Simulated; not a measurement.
# BaYb2MnO5, PBE: a self-consistent calculation at fixed positions

Program: an electronic-structure code (development build), plane waves with its own PAW datasets. The cell is a known structure type with other elements put in, at an estimated volume. It was generated, and needn't be a real material.

## Input

Lengths are in Å, energies in eV and positions fractional. Keys for the starting density, mixing and convergence are left out.

```yaml
crystal:
  lattice:
    - [0.0, 5.80851197, 0.0]
    - [3.76180842, 0.0, 0.0]
    - [1.88090421, 2.90425599, -5.76743713]
  atoms:
    - { symbol: Ba, position: [0.0, 0.0, 0.0] }
    - { symbol: Yb, position: [0.7036, 0.2036, 0.5928] }
    - { symbol: Yb, position: [0.2964, 0.7964, 0.4072] }
    - { symbol: Mn, position: [0.5, 0.5, 0.0] }
    - { symbol: O, position: [0.5, 0.0, 0.0] }
    - { symbol: O, position: [0.109, 0.351, 0.298] }
    - { symbol: O, position: [0.593, 0.351, 0.298] }
    - { symbol: O, position: [0.891, 0.649, 0.702] }
    - { symbol: O, position: [0.407, 0.649, 0.702] }
kpoints:
  mp_grid: { grid: [4, 5, 3], shift: [0.0, 0.0, 0.5] }
magnetization:
  spin_polarized: true
scf:
  occupations: { method: fermi_dirac, width: 0.1485 }
hamiltonian:
  pseudopotentials: { kind: paw }
  xc: pbe
basis:
  ecutwfc: 420
```

## Result

- Free energy: -40286.9292 eV per cell, -4476.3255 eV per atom (its zero depends on the PAW datasets)
- Energy extrapolated to zero smearing: -40286.5988 eV per cell
- Valence electrons: 103
- k-points at the start of the run: 31
- Spin: collinear
- Total spin moment of the cell: about 3.1 μB

Electrons near each atom are the smooth valence density's integral over a sphere (radii in Å: Ba 1.40, Yb 1.40, Mn 1.40, O 0.95). The spheres may overlap, only waves up to 11 Å⁻¹ are summed, and the values aren't ionic charges. The spin moments are the program's own, from other spheres that don't overlap.

| Atom | Electrons | Spin moment, μB |
|---|---|---|
| Ba 1 | 7.38 | 0.00 |
| Yb 2 | 22.15 | -0.46 |
| Yb 3 | 22.15 | -0.46 |
| Mn 4 | 14.87 | 3.20 |
| O 5 | 5.80 | 0.07 |
| O 6 | 5.65 | 0.03 |
| O 7 | 5.65 | 0.03 |
| O 8 | 5.65 | 0.03 |
| O 9 | 5.65 | 0.03 |

Long-wave Fourier components of the smooth valence density, as its integral over the cell times exp(-iG·r), in electrons:

| h k l | d, Å | Re | Im |
|---|---|---|---|
| 0 0 1 | 5.767 | -16.0 | 0.00 |
| 1 0 0 | 5.188 | -24.3 | 0.00 |
| 1 0 1 | 5.188 | -24.3 | 0.00 |
| 0 1 0 | 3.576 | -3.34 | 0.00 |
| 0 1 1 | 3.576 | -3.34 | 0.00 |
| 1 0 2 | 3.206 | 15.6 | 0.00 |
| 1 0 -1 | 3.206 | 15.6 | 0.00 |
| 1 1 1 | 3.158 | -23.3 | 0.00 |
| 1 -1 0 | 3.158 | -23.3 | 0.00 |
| 2 0 1 | 2.904 | 32.1 | 0.00 |
| 0 0 2 | 2.884 | 15.6 | 0.00 |
| 1 1 2 | 2.770 | 34.3 | 0.00 |
| 1 1 0 | 2.770 | 34.3 | 0.00 |
| 1 -1 1 | 2.770 | 34.3 | 0.00 |

This state isn't known to be the ground state.
